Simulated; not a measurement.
# C5Cl10, r2SCAN: a self-consistent calculation at fixed positions

Program: an electronic-structure code (development build), plane waves with its own PAW datasets. The cell is a slab in vacuum. It was generated, and needn't be a real material.

## Input

Lengths are in Å, energies in eV and positions fractional. Keys for the starting density, mixing and convergence are left out.

```yaml
crystal:
  lattice:
    - [3.40125, 0.0, 0.0]
    - [-1.675135, 2.942355, 0.0]
    - [0.0, 0.0, 41.97219218]
  atoms:
    - { symbol: C, position: [0.150516, 0.852051, 0.2329747] }
    - { symbol: C, position: [0.414219, 0.497613, 0.35976151] }
    - { symbol: C, position: [0.73531, 0.236755, 0.49648871] }
    - { symbol: C, position: [0.037196, 0.88364, 0.63025492] }
    - { symbol: C, position: [0.349855, 0.532752, 0.76467893] }
    - { symbol: Cl, position: [0.798107, 0.184763, 0.20251504] }
    - { symbol: Cl, position: [0.124387, 0.848984, 0.33189351] }
    - { symbol: Cl, position: [0.417559, 0.498359, 0.46587011] }
    - { symbol: Cl, position: [0.707938, 0.24304, 0.59634827] }
    - { symbol: Cl, position: [0.987995, 0.865257, 0.72772218] }
    - { symbol: Cl, position: [0.475917, 0.508132, 0.25978987] }
    - { symbol: Cl, position: [0.712917, 0.11327, 0.39858783] }
    - { symbol: Cl, position: [0.028592, 0.826778, 0.5319397] }
    - { symbol: Cl, position: [0.343297, 0.498318, 0.66478537] }
    - { symbol: Cl, position: [0.630927, 0.195247, 0.79748497] }
kpoints:
  mp_grid: { grid: [6, 6, 1], shift: [0.0, 0.5, 0.0] }
magnetization:
  spin_polarized: false
scf:
  occupations: { method: fermi_dirac }
  lower_state_search: "off"
hamiltonian:
  pseudopotentials: { kind: paw }
  xc: r2scan
efield:
  axis: 3
  dipole_correction: true
basis:
  ecutwfc: 500
```

## Result

- Free energy: -12072.4435 eV per cell, -804.8296 eV per atom (its zero depends on the PAW datasets)
- Energy extrapolated to zero smearing: -12072.4393 eV per cell
- Valence electrons: 90
- k-points at the start of the run: 18
- Spin: not polarised

Electrons near each atom are the smooth valence density's integral over a sphere (radii in Å: C 1.06, Cl 1.28). The spheres may overlap, only waves up to 11 Å⁻¹ are summed, and the values aren't ionic charges.

| Atom | Electrons |
|---|---|
| C 1 | 3.04 |
| C 2 | 2.95 |
| C 3 | 2.97 |
| C 4 | 2.89 |
| C 5 | 2.88 |
| Cl 6 | 6.11 |
| Cl 7 | 6.11 |
| Cl 8 | 6.10 |
| Cl 9 | 6.05 |
| Cl 10 | 6.03 |
| Cl 11 | 6.15 |
| Cl 12 | 6.02 |
| Cl 13 | 6.06 |
| Cl 14 | 6.05 |
| Cl 15 | 6.06 |

Long-wave Fourier components of the smooth valence density, as its integral over the cell times exp(-iG·r), in electrons:

| h k l | d, Å | Re | Im |
|---|---|---|---|
| 0 0 1 | 41.972 | -37.7 | -0.64 |
| 0 0 2 | 20.986 | -19.4 | -0.91 |
| 0 0 3 | 13.991 | 0.12 | 1.12 |
| 0 0 4 | 10.493 | 12.1 | 0.88 |
| 0 0 5 | 8.394 | 9.70 | -0.48 |
| 0 0 6 | 6.995 | -0.93 | -1.81 |
| 0 0 7 | 5.996 | -19.5 | 0.03 |
| 0 0 8 | 5.247 | 8.38 | 4.27 |
| 0 0 9 | 4.664 | 2.77 | -3.29 |
| 0 0 10 | 4.197 | 1.37 | -1.96 |
| 0 0 11 | 3.816 | 0.29 | 2.60 |
| 0 0 12 | 3.498 | 0.74 | 2.05 |
| 0 0 13 | 3.229 | -4.89 | -3.33 |
| 0 0 14 | 2.998 | -8.25 | -1.13 |

This state isn't known to be the ground state.
